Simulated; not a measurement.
# VPbO3, a composed functional: a self-consistent calculation at fixed positions

Program: an electronic-structure code (development build), plane waves with its own PAW datasets. The cell matches entry 4000425 of the Crystallography Open Database, at 1.026 times its volume per atom.

## Input

Lengths are in Å, energies in eV and positions fractional. Keys for the starting density, mixing and convergence are left out.

```yaml
crystal:
  lattice:
    - [3.832335, 0.0, 0.0]
    - [0.0, 3.832335, 0.0]
    - [0.0, 0.0, 4.709979]
  atoms:
    - { symbol: V, position: [0.0, 0.0, 0.0], spin: 2.0 }
    - { symbol: Pb, position: [0.5, 0.5, 0.5708] }
    - { symbol: O, position: [0.5, 0.0, 0.8806] }
    - { symbol: O, position: [0.0, 0.5, 0.8806] }
    - { symbol: O, position: [0.0, 0.0, 0.358] }
kpoints:
  mp_grid: { grid: [3, 3, 2], shift: [0, 0, 0] }
magnetization:
  spin_polarized: true
scf:
  occupations: { method: fermi_dirac, width: 0.0114 }
hamiltonian:
  pseudopotentials: { kind: paw }
  xc: { preset: r2scan0, exx: 0.094 }
basis:
  ecutwfc: 500
```

## Result

The hybrid ran on the mesh above. Its free energy and density were then corrected to a 5×5×4 mesh, by adding the change that an r2SCAN run showed between the two meshes.

- Free energy: -16544.2503 eV per cell, -3308.8501 eV per atom (its zero depends on the PAW datasets)
- Valence electrons: 45
- k-points at the start of the run: 6
- Spin: collinear
- Total spin moment of the cell: about 1.0 μB

Electrons near each atom are the smooth valence density's integral over a sphere (radii in Å: V 1.40, Pb 1.40, O 0.95). The spheres may overlap, only waves up to 11 Å⁻¹ are summed, and the values aren't ionic charges. The spin moments are the program's own, from other spheres that don't overlap.

| Atom | Electrons | Spin moment, μB |
|---|---|---|
| V 1 | 13.21 | 0.75 |
| Pb 2 | 11.88 | 0.00 |
| O 3 | 5.74 | 0.01 |
| O 4 | 5.74 | 0.01 |
| O 5 | 5.70 | -0.10 |

Long-wave Fourier components of the smooth valence density, as its integral over the cell times exp(-iG·r), in electrons:

| h k l | d, Å | Re | Im |
|---|---|---|---|
| 0 0 1 | 4.710 | 5.55 | 7.57 |
| 0 1 0 | 3.832 | 5.25 | 0.00 |
| 1 0 0 | 3.832 | 5.25 | 0.00 |
| 0 1 1 | 2.973 | 12.0 | -6.66 |
| 0 1 -1 | 2.973 | 12.0 | 6.66 |
| 1 0 1 | 2.973 | 12.0 | -6.66 |
| 1 0 -1 | 2.973 | 12.0 | 6.66 |
| 1 1 0 | 2.710 | 9.97 | 0.00 |
| 1 -1 0 | 2.710 | 9.97 | 0.00 |
| 0 0 2 | 2.355 | 10.1 | 6.75 |
| 1 1 1 | 2.349 | -6.08 | -5.62 |
| 1 1 -1 | 2.349 | -6.08 | 5.62 |
| 1 -1 1 | 2.349 | -6.08 | -5.62 |
| 1 -1 -1 | 2.349 | -6.08 | 5.62 |

This state isn't known to be the ground state. A hybrid can settle in a wrong state on a partly filled d or f shell, so these values are doubtful.
